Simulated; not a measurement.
# Li4Mn2Si2O8, a composed functional: a self-consistent calculation at fixed positions

Program: an electronic-structure code (development build), plane waves with its own PAW datasets. The cell is a slab in vacuum. It was generated, and needn't be a real material.

## Input

Lengths are in Å, energies in eV and positions fractional. Keys for the starting density, mixing and convergence are left out.

```yaml
crystal:
  lattice:
    - [5.402845, 0.0, 0.0]
    - [-0.061362, -6.168476, 0.0]
    - [0.0, 0.0, 20.20091668]
  atoms:
    - { symbol: Li, position: [0.857985, 0.742717, 0.42077299] }
    - { symbol: Li, position: [0.205816, 0.73351, 0.54003531] }
    - { symbol: Li, position: [0.845658, 0.247117, 0.42277344] }
    - { symbol: Li, position: [0.189895, 0.226005, 0.53775511] }
    - { symbol: Mn, position: [0.357324, 0.500441, 0.42406288] }
    - { symbol: Mn, position: [0.695382, 0.984221, 0.53889011] }
    - { symbol: Si, position: [0.33014, 0.006117, 0.42111247] }
    - { symbol: Si, position: [0.707683, 0.486882, 0.53750087] }
    - { symbol: O, position: [0.717129, 0.475609, 0.46142533] }
    - { symbol: O, position: [0.356874, 0.968876, 0.57922702] }
    - { symbol: O, position: [0.436128, 0.461142, 0.55488937] }
    - { symbol: O, position: [0.633498, 0.000605, 0.44163715] }
    - { symbol: O, position: [0.19193, 0.777293, 0.45175963] }
    - { symbol: O, position: [0.853714, 0.683812, 0.56757543] }
    - { symbol: O, position: [0.195544, 0.212157, 0.44927909] }
    - { symbol: O, position: [0.847696, 0.262013, 0.56315053] }
kpoints:
  mp_grid: { grid: [4, 3, 1], shift: [0.0, 0.0, 0.0] }
magnetization:
  spin_polarized: false
scf:
  occupations: { method: gaussian, width: 0.0293 }
  lower_state_search: "off"
hamiltonian:
  pseudopotentials: { kind: paw }
  xc: { exchange: slater, correlation: pbe }
efield:
  axis: 3
  dipole_correction: true
  amplitude: 0.073
basis:
  ecutwfc: 420
```

## Result

- Free energy: -13992.3408 eV per cell, -874.5213 eV per atom (its zero depends on the PAW datasets)
- Energy extrapolated to zero smearing: -13992.3294 eV per cell
- Valence electrons: 98
- k-points at the start of the run: 7
- Spin: not polarised

Electrons near each atom are the smooth valence density's integral over a sphere (radii in Å: Li 1.40, Mn 1.40, Si 1.40, O 0.95). The spheres may overlap, only waves up to 11 Å⁻¹ are summed, and the values aren't ionic charges.

| Atom | Electrons |
|---|---|
| Li 1 | 3.26 |
| Li 2 | 4.01 |
| Li 3 | 3.81 |
| Li 4 | 3.97 |
| Mn 5 | 14.31 |
| Mn 6 | 14.53 |
| Si 7 | 5.83 |
| Si 8 | 8.48 |
| O 9 | 5.85 |
| O 10 | 5.40 |
| O 11 | 5.79 |
| O 12 | 5.70 |
| O 13 | 5.72 |
| O 14 | 5.73 |
| O 15 | 5.81 |
| O 16 | 5.69 |

Long-wave Fourier components of the smooth valence density, as its integral over the cell times exp(-iG·r), in electrons:

| h k l | d, Å | Re | Im |
|---|---|---|---|
| 0 0 1 | 20.201 | -90.2 | -2.98 |
| 0 0 2 | 10.101 | 68.8 | 4.43 |
| 0 0 3 | 6.734 | -39.7 | -3.72 |
| 0 1 0 | 6.168 | -0.41 | -0.52 |
| 0 1 1 | 5.900 | -0.57 | 6.24 |
| 0 1 -1 | 5.900 | 0.63 | -5.06 |
| 1 0 0 | 5.403 | -13.3 | 2.86 |
| 0 1 2 | 5.264 | 2.07 | -10.8 |
| 0 1 -2 | 5.264 | 0.02 | 9.35 |
| 1 0 1 | 5.219 | 4.52 | -1.68 |
| 1 0 -1 | 5.219 | 19.4 | -5.41 |
| 0 0 4 | 5.050 | 9.51 | 1.27 |
| 1 0 2 | 4.764 | 4.78 | 2.23 |
| 1 0 -2 | 4.764 | -21.8 | 8.22 |

This state isn't known to be the ground state.
